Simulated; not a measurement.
# Sn4Sr2Cu2, PBE: a self-consistent calculation at fixed positions

Program: an electronic-structure code (development build), plane waves with its own PAW datasets. The cell is strained, with displaced atoms. It was generated, and needn't be a real material.

## Input

Lengths are in Å, energies in eV and positions fractional. Keys for the starting density, mixing and convergence are left out.

```yaml
crystal:
  lattice:
    - [4.502371, 0.002013, -0.039655]
    - [2.24688, -9.557757, 0.008273]
    - [0.039221, 0.012994, -4.434159]
  atoms:
    - { symbol: Sn, position: [0.013208, 0.911143, 0.719893] }
    - { symbol: Sn, position: [0.956401, 0.086409, 0.237402] }
    - { symbol: Sr, position: [0.399229, 0.213594, 0.72328] }
    - { symbol: Sr, position: [0.631852, 0.765384, 0.24634] }
    - { symbol: Sn, position: [0.763532, 0.500184, 0.743392] }
    - { symbol: Sn, position: [0.275254, 0.505766, 0.252849] }
    - { symbol: Cu, position: [0.178812, 0.642419, 0.73053] }
    - { symbol: Cu, position: [0.845205, 0.344844, 0.239087] }
kpoints:
  mp_grid: { grid: [4, 2, 4], shift: [0.5, 0.5, 0.0] }
magnetization:
  spin_polarized: false
scf:
  occupations: { method: gaussian, width: 0.0564 }
  lower_state_search: "off"
hamiltonian:
  pseudopotentials: { kind: paw }
  xc: pbe
basis:
  ecutwfc: 420
```

## Result

- Free energy: -44438.3235 eV per cell, -5554.7904 eV per atom (its zero depends on the PAW datasets)
- Energy extrapolated to zero smearing: -44438.3180 eV per cell
- Valence electrons: 114
- k-points at the start of the run: 16
- Spin: not polarised

Electrons near each atom are the smooth valence density's integral over a sphere (radii in Å: Sn 1.40, Sr 1.40, Cu 1.40). The spheres may overlap, only waves up to 11 Å⁻¹ are summed, and the values aren't ionic charges.

| Atom | Electrons |
|---|---|
| Sn 1 | 12.39 |
| Sn 2 | 12.42 |
| Sr 3 | 8.05 |
| Sr 4 | 8.07 |
| Sn 5 | 12.41 |
| Sn 6 | 12.41 |
| Cu 7 | 18.76 |
| Cu 8 | 18.66 |

Long-wave Fourier components of the smooth valence density, as its integral over the cell times exp(-iG·r), in electrons:

| h k l | d, Å | Re | Im |
|---|---|---|---|
| 0 1 0 | 9.559 | -22.8 | -0.02 |
| 0 2 0 | 4.779 | 8.81 | -3.22 |
| 0 0 1 | 4.434 | -3.65 | -0.36 |
| 1 0 0 | 4.383 | 26.7 | 1.80 |
| 1 1 0 | 4.381 | 23.7 | 1.72 |
| 0 1 -1 | 4.031 | 24.2 | -2.35 |
| 0 1 1 | 4.013 | -24.1 | -3.18 |
| 1 -1 0 | 3.678 | -10.7 | 3.83 |
| 1 2 0 | 3.675 | -15.2 | 1.54 |
| 0 2 -1 | 3.260 | -15.9 | -1.46 |
| 0 2 1 | 3.241 | 15.4 | 3.59 |
| 0 3 0 | 3.186 | 5.21 | 3.41 |
| 1 0 1 | 3.146 | 17.5 | 2.85 |
| 1 1 1 | 3.141 | -23.0 | -5.85 |

This state isn't known to be the ground state.
